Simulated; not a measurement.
# VO8Cs4Na2, PBE +U: a self-consistent calculation at fixed positions

Program: an electronic-structure code (development build), plane waves with its own PAW datasets. The cell is a crystal's, with a point defect. It was generated, and needn't be a real material.

## Input

Lengths are in Å, energies in eV and positions fractional. Keys for the starting density, mixing and convergence are left out.

```yaml
crystal:
  lattice:
    - [8.485065, -0.057638, 0.028374]
    - [-0.04287, 6.723881, 0.04897]
    - [-0.267496, 0.0501, 6.220622]
  atoms:
    - { symbol: V, position: [0.756028, 0.726985, 0.719546], spin: 2.0 }
    - { symbol: O, position: [0.434598, 0.258687, 0.298121] }
    - { symbol: O, position: [0.543599, 0.763695, 0.713368] }
    - { symbol: Cs, position: [0.476655, 0.223876, 0.82312] }
    - { symbol: Cs, position: [0.47695, 0.740542, 0.188184] }
    - { symbol: O, position: [0.15267, 0.25739, 0.550671] }
    - { symbol: O, position: [0.784021, 0.751225, 0.437259] }
    - { symbol: Na, position: [0.009555, 0.231907, 0.862833] }
    - { symbol: Na, position: [0.96609, 0.744094, 0.109883] }
    - { symbol: O, position: [0.825178, 0.521011, 0.868743] }
    - { symbol: O, position: [0.168844, 0.02162, 0.168021] }
    - { symbol: O, position: [0.152112, 0.487584, 0.136384] }
    - { symbol: O, position: [0.821724, 0.962536, 0.854261] }
    - { symbol: Cs, position: [0.817464, 0.288299, 0.326799] }
    - { symbol: Cs, position: [0.160317, 0.741986, 0.661642] }
kpoints:
  mp_grid: { grid: [2, 3, 3], shift: [0.0, 0.0, 0.0] }
magnetization:
  spin_polarized: true
scf:
  occupations: { method: fermi_dirac }
hamiltonian:
  pseudopotentials: { kind: paw }
  xc: pbe
  hubbard:
    sites: [{ species: V, l: d, u_eff: 6.96 }]
    projectors: all-electron-ortho-atomic
total_charge: 1
basis:
  ecutwfc: 420
```

## Result

- Free energy: -33100.7439 eV per cell, -2206.7163 eV per atom (its zero depends on the PAW datasets)
- Energy extrapolated to zero smearing: -33100.6052 eV per cell
- Valence electrons: 114
- k-points at the start of the run: 10
- Spin: collinear
- Total spin moment of the cell: about -6.0 μB

Electrons near each atom are the smooth valence density's integral over a sphere (radii in Å: V 1.40, O 0.95, Cs 1.40, Na 1.40). The spheres may overlap, only waves up to 11 Å⁻¹ are summed, and the values aren't ionic charges. The spin moments are the program's own, from other spheres that don't overlap.

| Atom | Electrons | Spin moment, μB |
|---|---|---|
| V 1 | 13.62 | 0.18 |
| O 2 | 5.17 | -1.46 |
| O 3 | 5.54 | -0.23 |
| Cs 4 | 6.67 | -0.01 |
| Cs 5 | 6.68 | -0.01 |
| O 6 | 5.22 | -1.25 |
| O 7 | 5.59 | -0.14 |
| Na 8 | 8.26 | 0.00 |
| Na 9 | 8.32 | 0.00 |
| O 10 | 5.65 | -0.06 |
| O 11 | 5.20 | -1.30 |
| O 12 | 5.23 | -1.20 |
| O 13 | 5.55 | -0.17 |
| Cs 14 | 6.67 | -0.01 |
| Cs 15 | 6.67 | 0.00 |

Eigenvalues of the Hubbard occupation matrices (spin up; spin down):

- V 1 3d: 0.29 0.30 0.37 0.37 0.39; 0.21 0.23 0.32 0.33 0.35

Long-wave Fourier components of the smooth valence density, as its integral over the cell times exp(-iG·r), in electrons:

| h k l | d, Å | Re | Im |
|---|---|---|---|
| 1 0 0 | 8.478 | 14.3 | 12.4 |
| 0 1 0 | 6.723 | -2.46 | 12.6 |
| 0 0 1 | 6.221 | 8.49 | 10.8 |
| 1 -1 0 | 5.300 | 17.1 | -1.49 |
| 1 1 0 | 5.236 | -20.8 | -3.63 |
| 1 0 -1 | 5.113 | 23.9 | -2.16 |
| 1 0 1 | 4.924 | -6.72 | 0.37 |
| 0 1 1 | 4.601 | -7.31 | 1.04 |
| 0 1 -1 | 4.532 | 8.12 | -2.40 |
| 2 0 0 | 4.239 | -0.91 | 2.67 |
| 1 -1 -1 | 4.109 | 2.83 | -11.0 |
| 1 1 -1 | 4.031 | -2.60 | 12.7 |
| 1 1 1 | 3.981 | 10.4 | -7.19 |
| 1 -1 1 | 3.963 | -12.5 | 7.10 |

This state isn't known to be the ground state.
